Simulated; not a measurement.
# As6Sr2, PBE: a self-consistent calculation at fixed positions

Program: an electronic-structure code (development build), plane waves with its own PAW datasets. The cell is a known structure type with other elements put in, then strained and with its atoms displaced. It was generated, and needn't be a real material.

## Input

Lengths are in Å, energies in eV and positions fractional. Keys for the starting density, mixing and convergence are left out.

```yaml
crystal:
  lattice:
    - [4.764657, 3.674674, -0.17565]
    - [4.792513, -3.709834, 0.00859]
    - [2.447293, 0.123308, -5.399991]
  atoms:
    - { symbol: As, position: [0.0149, 0.01385, 0.68357] }
    - { symbol: As, position: [0.987777, 0.984533, 0.293772] }
    - { symbol: Sr, position: [0.331097, 0.354125, 0.837346] }
    - { symbol: Sr, position: [0.664237, 0.663115, 0.159565] }
    - { symbol: As, position: [0.396349, 0.878971, 0.671896] }
    - { symbol: As, position: [0.107418, 0.586154, 0.331975] }
    - { symbol: As, position: [0.62661, 0.103879, 0.314175] }
    - { symbol: As, position: [0.88504, 0.396613, 0.683013] }
kpoints:
  mp_grid: { grid: [3, 3, 4], shift: [0.0, 0.0, 0.5] }
magnetization:
  spin_polarized: false
scf:
  occupations: { method: gaussian, width: 0.0196 }
  lower_state_search: "off"
hamiltonian:
  pseudopotentials: { kind: paw }
  xc: pbe
basis:
  ecutwfc: 420
```

## Result

- Free energy: -36227.3720 eV per cell, -4528.4215 eV per atom (its zero depends on the PAW datasets)
- Energy extrapolated to zero smearing: -36227.3720 eV per cell
- Valence electrons: 110
- k-points at the start of the run: 18
- Spin: not polarised

Electrons near each atom are the smooth valence density's integral over a sphere (radii in Å: As 1.40, Sr 1.40). The spheres may overlap, only waves up to 11 Å⁻¹ are summed, and the values aren't ionic charges.

| Atom | Electrons |
|---|---|
| As 1 | 14.46 |
| As 2 | 14.60 |
| Sr 3 | 8.06 |
| Sr 4 | 8.06 |
| As 5 | 14.41 |
| As 6 | 14.48 |
| As 7 | 14.59 |
| As 8 | 14.52 |

Long-wave Fourier components of the smooth valence density, as the integral over the cell of the density times exp(-iG·r), in electrons:

| h k l | d, Å | Re | Im |
|---|---|---|---|
| 0 1 0 | 5.687 | 15.8 | 0.50 |
| 1 0 0 | 5.534 | 19.0 | 1.57 |
| 0 0 1 | 5.351 | -23.8 | -0.50 |
| 1 0 1 | 4.638 | 0.14 | -0.36 |
| 0 1 1 | 4.482 | -1.61 | -2.75 |
| 1 1 1 | 4.410 | 30.2 | 1.46 |
| 1 1 0 | 4.317 | 8.32 | -0.30 |
| 1 -1 0 | 3.689 | -11.2 | 4.05 |
| 0 1 -1 | 3.494 | -17.2 | 1.06 |
| 1 0 -1 | 3.358 | -20.1 | 1.71 |
| 1 -1 1 | 3.110 | 17.7 | -1.68 |
| 1 -1 -1 | 2.969 | 14.2 | -0.42 |
| 1 2 1 | 2.908 | 0.52 | -0.99 |
| 2 1 1 | 2.906 | 5.58 | 0.95 |

This state isn't known to be the ground state.
